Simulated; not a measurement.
# Ca4H4Br4, a composed functional: a self-consistent calculation at fixed positions

Program: an electronic-structure code (development build), plane waves with its own PAW datasets. The cell is a known structure type with other elements put in, at an estimated volume, with no exact symmetry. It was generated, and needn't be a real material.

## Input

Lengths are in Å, energies in eV and positions fractional. Keys for the starting density, mixing and convergence are left out.

```yaml
crystal:
  lattice:
    - [7.48537556, -0.01736227, 0.00318345]
    - [-0.00868114, 3.73138917, -0.00224115]
    - [0.00326345, -0.00459688, 7.65055025]
  atoms:
    - { symbol: Ca, position: [0.998614, 0.454641, 0.118857] }
    - { symbol: Ca, position: [0.51583, 0.480545, 0.151019] }
    - { symbol: Ca, position: [0.239667, 0.96285, 0.849767] }
    - { symbol: Ca, position: [0.759985, 0.023478, 0.849207] }
    - { symbol: H, position: [0.00481, 0.006963, 0.004994] }
    - { symbol: H, position: [0.494096, 0.94087, 0.000998] }
    - { symbol: H, position: [0.23823, 0.49456, 0.984183] }
    - { symbol: H, position: [0.721495, 0.533602, 0.009328] }
    - { symbol: Br, position: [0.014336, 0.534433, 0.668145] }
    - { symbol: Br, position: [0.483912, 0.463455, 0.648592] }
    - { symbol: Br, position: [0.266212, 0.008717, 0.361184] }
    - { symbol: Br, position: [0.778787, 0.094019, 0.321429] }
kpoints:
  mp_grid: { grid: [3, 5, 3], shift: [0.0, 0.5, 0.5] }
magnetization:
  spin_polarized: false
scf:
  occupations: { method: fermi_dirac }
  lower_state_search: "off"
hamiltonian:
  pseudopotentials: { kind: paw }
  xc: { exchange: { rpw86: 0.63, b88: 0.37 }, correlation: lda }
basis:
  ecutwfc: 420
```

## Result

- Free energy: -18884.0642 eV per cell, -1573.6720 eV per atom (its zero depends on the PAW datasets)
- Energy extrapolated to zero smearing: -18884.0642 eV per cell
- Valence electrons: 72
- k-points at the start of the run: 23
- Spin: not polarised

Electrons near each atom are the smooth valence density's integral over a sphere (radii in Å: Ca 1.40, H 0.66, Br 1.40). The spheres may overlap, only waves up to 11 Å⁻¹ are summed, and the values aren't ionic charges.

| Atom | Electrons |
|---|---|
| Ca 1 | 8.66 |
| Ca 2 | 8.57 |
| Ca 3 | 8.60 |
| Ca 4 | 8.47 |
| H 5 | 0.79 |
| H 6 | 0.74 |
| H 7 | 0.77 |
| H 8 | 0.77 |
| Br 9 | 6.21 |
| Br 10 | 6.17 |
| Br 11 | 6.15 |
| Br 12 | 6.23 |

Long-wave Fourier components of the smooth valence density, as its integral over the cell times exp(-iG·r), in electrons:

| h k l | d, Å | Re | Im |
|---|---|---|---|
| 0 0 1 | 7.651 | 12.6 | 1.16 |
| 1 0 0 | 7.485 | 1.48 | -0.45 |
| 1 0 1 | 5.353 | 4.55 | 3.80 |
| 1 0 -1 | 5.348 | -0.14 | 0.41 |
| 0 0 2 | 3.825 | -8.81 | -0.44 |
| 2 0 0 | 3.743 | 0.25 | 0.68 |
| 0 1 0 | 3.731 | -0.49 | -4.19 |
| 1 0 2 | 3.407 | 2.16 | -0.62 |
| 1 0 -2 | 3.405 | -0.17 | -2.50 |
| 2 0 1 | 3.363 | 1.66 | -9.67 |
| 2 0 -1 | 3.361 | 0.05 | 5.28 |
| 0 1 -1 | 3.355 | 3.51 | -7.35 |
| 0 1 1 | 3.352 | -4.87 | 7.59 |
| 1 -1 0 | 3.346 | -2.71 | -0.48 |

This state isn't known to be the ground state.
